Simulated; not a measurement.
# ThH2, a composed functional: a self-consistent calculation at fixed positions

Program: an electronic-structure code (development build), plane waves with its own PAW datasets. The cell is a known structure type with other elements put in, at an estimated volume. It was generated, and needn't be a real material.

## Input

Lengths are in Å, energies in eV and positions fractional. Keys for the starting density, mixing and convergence are left out.

```yaml
crystal:
  lattice:
    - [0.0, 2.720167, 2.720167]
    - [2.720167, 0.0, 2.720167]
    - [2.720167, 2.720167, 0.0]
  atoms:
    - { symbol: Th, position: [0.0, 0.0, 0.0] }
    - { symbol: H, position: [0.25, 0.25, 0.25] }
    - { symbol: H, position: [0.75, 0.75, 0.75] }
kpoints:
  mp_grid: { grid: [6, 6, 6], shift: [0.0, 0.0, 0.0] }
magnetization:
  spin_polarized: false
scf:
  occupations: { method: fermi_dirac }
  lower_state_search: "off"
hamiltonian:
  pseudopotentials: { kind: paw }
  xc:
    exchange: { pbe: { weight: 1.0, kappa: 0.504, mu: 0.1409 } }
    correlation: pbesol
basis:
  ecutwfc: 420
```

## Result

- Free energy: -13116.5384 eV per cell, -4372.1795 eV per atom (its zero depends on the PAW datasets)
- Energy extrapolated to zero smearing: -13116.5109 eV per cell
- Valence electrons: 14
- k-points at the start of the run: 16
- Spin: not polarised

Electrons near each atom are the smooth valence density's integral over a sphere (radii in Å: Th 1.40, H 0.66). The spheres may overlap, only waves up to 11 Å⁻¹ are summed, and the values aren't ionic charges.

| Atom | Electrons |
|---|---|
| Th 1 | 8.55 |
| H 2 | 0.69 |
| H 3 | 0.69 |

Long-wave Fourier components of the smooth valence density, as its integral over the cell times exp(-iG·r), in electrons:

| h k l | d, Å | Re | Im |
|---|---|---|---|
| 0 0 1 | 3.141 | 4.08 | 0.00 |
| 0 1 0 | 3.141 | 4.08 | 0.00 |
| 1 0 0 | 3.141 | 4.08 | 0.00 |
| 1 1 1 | 3.141 | 4.08 | 0.00 |
| 0 1 1 | 2.720 | 1.80 | 0.00 |
| 1 0 1 | 2.720 | 1.80 | 0.00 |
| 1 1 0 | 2.720 | 1.80 | 0.00 |
| 0 1 -1 | 1.923 | 1.75 | 0.00 |
| 1 0 -1 | 1.923 | 1.75 | 0.00 |
| 1 1 2 | 1.923 | 1.75 | 0.00 |
| 1 2 1 | 1.923 | 1.75 | 0.00 |
| 1 -1 0 | 1.923 | 1.75 | 0.00 |
| 2 1 1 | 1.923 | 1.75 | 0.00 |
| 0 1 2 | 1.640 | 0.12 | 0.00 |

This state isn't known to be the ground state.
